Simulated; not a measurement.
# K2Rh, a composed functional: a self-consistent calculation at fixed positions

Program: an electronic-structure code (development build), plane waves with its own PAW datasets. The cell is a known structure type with other elements put in, at an estimated volume. It was generated, and needn't be a real material.

## Input

Lengths are in Å, energies in eV and positions fractional. Keys for the starting density, mixing and convergence are left out.

```yaml
crystal:
  lattice:
    - [0.0, 3.26660721, 3.26660721]
    - [3.26660721, 0.0, 3.26660721]
    - [3.26660721, 3.26660721, 0.0]
  atoms:
    - { symbol: K, position: [0.25, 0.25, 0.25], spin: 0.0 }
    - { symbol: K, position: [0.75, 0.75, 0.75], spin: 0.0 }
    - { symbol: Rh, position: [0.0, 0.0, 0.0], spin: 1.0 }
kpoints:
  mp_grid: { grid: [3, 3, 3], shift: [0, 0, 0] }
magnetization:
  spin_polarized: true
scf:
  occupations: { method: fermi_dirac }
hamiltonian:
  pseudopotentials: { kind: paw }
  xc:
    exchange: pbe
    correlation: pbe
    exx: { coeff: 0.38, omega: 0.262 }
basis:
  ecutwfc: 420
```

## Result

The hybrid ran on the mesh above. Its free energy and density were then corrected to a 5×5×5 mesh, by adding the change that a PBE run showed between the two meshes.

- Free energy: -9480.5886 eV per cell, -3160.1962 eV per atom (its zero depends on the PAW datasets)
- Valence electrons: 35
- k-points at the start of the run: 4
- Spin: collinear, with every site's spin moment under 0.01 μB

Electrons near each atom are the smooth valence density's integral over a sphere (radii in Å: K 1.40, Rh 1.40). The spheres may overlap, only waves up to 11 Å⁻¹ are summed, and the values aren't ionic charges.

| Atom | Electrons |
|---|---|
| K 1 | 8.06 |
| K 2 | 8.06 |
| Rh 3 | 16.44 |

Long-wave Fourier components of the smooth valence density, as its integral over the cell times exp(-iG·r), in electrons:

| h k l | d, Å | Re | Im |
|---|---|---|---|
| 0 0 1 | 3.772 | 12.8 | 0.00 |
| 0 1 0 | 3.772 | 12.8 | 0.00 |
| 1 0 0 | 3.772 | 12.8 | 0.00 |
| 1 1 1 | 3.772 | 12.8 | 0.00 |
| 0 1 1 | 3.267 | 0.91 | 0.00 |
| 1 0 1 | 3.267 | 0.91 | 0.00 |
| 1 1 0 | 3.267 | 0.91 | 0.00 |
| 0 1 -1 | 2.310 | 15.8 | 0.00 |
| 1 0 -1 | 2.310 | 15.8 | 0.00 |
| 1 1 2 | 2.310 | 15.8 | 0.00 |
| 1 -1 0 | 2.310 | 15.8 | 0.00 |
| 1 2 1 | 2.310 | 15.8 | 0.00 |
| 2 1 1 | 2.310 | 15.8 | 0.00 |
| 0 1 2 | 1.970 | 6.62 | 0.00 |

This state isn't known to be the ground state.
